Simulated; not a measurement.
# KCd4P3, PBE: a self-consistent calculation at fixed positions

Program: an electronic-structure code (development build), plane waves with its own PAW datasets. The cell matches entry 4326069 of the Crystallography Open Database, at 1.000 times its volume per atom.

## Input

Lengths are in Å, energies in eV and positions fractional. Keys for the starting density, mixing and convergence are left out.

```yaml
crystal:
  lattice:
    - [4.353029, 0.0, 0.0]
    - [-2.176515, 3.769839, 0.0]
    - [-2.176515, 1.256613, 11.792665]
  atoms:
    - { symbol: K, position: [0.5, 0.5, 0.5] }
    - { symbol: Cd, position: [0.09027, 0.90973, 0.27081] }
    - { symbol: Cd, position: [0.90973, 0.09027, 0.72919] }
    - { symbol: Cd, position: [0.30177, 0.69823, 0.90531] }
    - { symbol: Cd, position: [0.69823, 0.30177, 0.09469] }
    - { symbol: P, position: [0.22904, 0.77096, 0.68712] }
    - { symbol: P, position: [0.77096, 0.22904, 0.31288] }
    - { symbol: P, position: [0.0, 0.0, 0.0] }
kpoints:
  mp_grid: { grid: [5, 5, 2], shift: [0.0, 0.0, 0.5] }
magnetization:
  spin_polarized: false
scf:
  occupations: { method: fermi_dirac }
  lower_state_search: "off"
hamiltonian:
  pseudopotentials: { kind: paw }
  xc: pbe
basis:
  ecutwfc: 420
```

## Result

- Free energy: -36824.2704 eV per cell, -4603.0338 eV per atom (its zero depends on the PAW datasets)
- Energy extrapolated to zero smearing: -36824.2624 eV per cell
- Valence electrons: 104
- k-points at the start of the run: 15
- Spin: not polarised

Electrons near each atom are the smooth valence density's integral over a sphere (radii in Å: K 1.40, Cd 1.40, P 1.39). The spheres may overlap, only waves up to 11 Å⁻¹ are summed, and the values aren't ionic charges.

| Atom | Electrons |
|---|---|
| K 1 | 7.85 |
| Cd 2 | 18.80 |
| Cd 3 | 18.80 |
| Cd 4 | 18.73 |
| Cd 5 | 18.73 |
| P 6 | 4.53 |
| P 7 | 4.53 |
| P 8 | 4.43 |

Long-wave Fourier components of the smooth valence density, as its integral over the cell times exp(-iG·r), in electrons:

| h k l | d, Å | Re | Im |
|---|---|---|---|
| 0 0 1 | 11.793 | 19.6 | 0.00 |
| 0 0 2 | 5.896 | -15.4 | 0.00 |
| 0 0 3 | 3.931 | 7.35 | 0.00 |
| 0 1 0 | 3.749 | 13.4 | 0.00 |
| 1 -1 -1 | 3.749 | 13.4 | 0.00 |
| 1 0 0 | 3.749 | 13.4 | 0.00 |
| 1 -1 0 | 3.687 | -7.82 | 0.00 |
| 0 1 1 | 3.687 | -7.82 | 0.00 |
| 1 0 -1 | 3.687 | -7.82 | 0.00 |
| 1 -1 -2 | 3.468 | 1.19 | 0.00 |
| 0 1 -1 | 3.468 | 1.19 | 0.00 |
| 1 0 1 | 3.468 | 1.19 | 0.00 |
| 1 -1 1 | 3.327 | -56.5 | 0.00 |
| 0 1 2 | 3.327 | -56.5 | 0.00 |

This state isn't known to be the ground state.
